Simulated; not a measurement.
# Pb2Ag2Br2O4, LDA: a self-consistent calculation at fixed positions

Program: an electronic-structure code (development build), plane waves with its own PAW datasets. The cell is a slab in vacuum. It was generated, and needn't be a real material.

## Input

Lengths are in Å, energies in eV and positions fractional. Keys for the starting density, mixing and convergence are left out.

```yaml
crystal:
  lattice:
    - [5.5506, 0.0, 0.0]
    - [-0.127274, 6.621787, 0.0]
    - [0.0, 0.0, 17.506436]
  atoms:
    - { symbol: Pb, position: [0.735478, 0.68945, 0.060307] }
    - { symbol: Pb, position: [0.257619, 0.07345, 0.129729] }
    - { symbol: Ag, position: [0.720832, 0.855025, 0.275208] }
    - { symbol: Ag, position: [0.248532, 0.553643, 0.211449] }
    - { symbol: Br, position: [0.742549, 0.292215, 0.159071] }
    - { symbol: Br, position: [0.236871, 0.462745, 0.020634] }
    - { symbol: O, position: [0.987636, 0.795117, 0.16818] }
    - { symbol: O, position: [0.50288, 0.974857, 0.028787] }
    - { symbol: O, position: [0.984505, 0.979924, 0.022899] }
    - { symbol: O, position: [0.482728, 0.785676, 0.166584] }
kpoints:
  mp_grid: { grid: [3, 3, 1], shift: [0.0, 0.5, 0.0] }
magnetization:
  spin_polarized: false
scf:
  occupations: { method: fermi_dirac }
  lower_state_search: "off"
hamiltonian:
  pseudopotentials: { kind: paw }
  xc: lda
basis:
  ecutwfc: 420
```

## Result

- Free energy: -45716.1132 eV per cell, -4571.6113 eV per atom (its zero depends on the PAW datasets)
- Energy extrapolated to zero smearing: -45715.9098 eV per cell
- Valence electrons: 104
- k-points at the start of the run: 5
- Spin: not polarised

Electrons near each atom are the smooth valence density's integral over a sphere (radii in Å: Pb 1.40, Ag 1.40, Br 1.40, O 0.95). The spheres may overlap, only waves up to 11 Å⁻¹ are summed, and the values aren't ionic charges.

| Atom | Electrons |
|---|---|
| Pb 1 | 11.78 |
| Pb 2 | 11.84 |
| Ag 3 | 17.76 |
| Ag 4 | 17.84 |
| Br 5 | 5.93 |
| Br 6 | 5.89 |
| O 7 | 5.39 |
| O 8 | 5.30 |
| O 9 | 5.25 |
| O 10 | 5.45 |

Long-wave Fourier components of the smooth valence density, as its integral over the cell times exp(-iG·r), in electrons:

| h k l | d, Å | Re | Im |
|---|---|---|---|
| 0 0 1 | 17.506 | 51.9 | -70.4 |
| 0 0 2 | 8.753 | -15.8 | -45.4 |
| 0 1 0 | 6.622 | 7.54 | 30.6 |
| 0 1 1 | 6.194 | 27.8 | 5.46 |
| 0 1 -1 | 6.194 | -20.0 | 11.3 |
| 0 0 3 | 5.835 | -9.32 | 2.07 |
| 1 0 0 | 5.550 | -4.22 | 0.13 |
| 1 0 1 | 5.290 | -0.64 | -1.86 |
| 1 0 -1 | 5.290 | -0.38 | -9.58 |
| 0 1 2 | 5.281 | 10.6 | -12.4 |
| 0 1 -2 | 5.281 | -0.23 | -12.6 |
| 1 0 2 | 4.687 | -9.69 | 1.79 |
| 1 0 -2 | 4.687 | 14.6 | 0.39 |
| 0 1 3 | 4.378 | -0.46 | -3.62 |

This state isn't known to be the ground state.
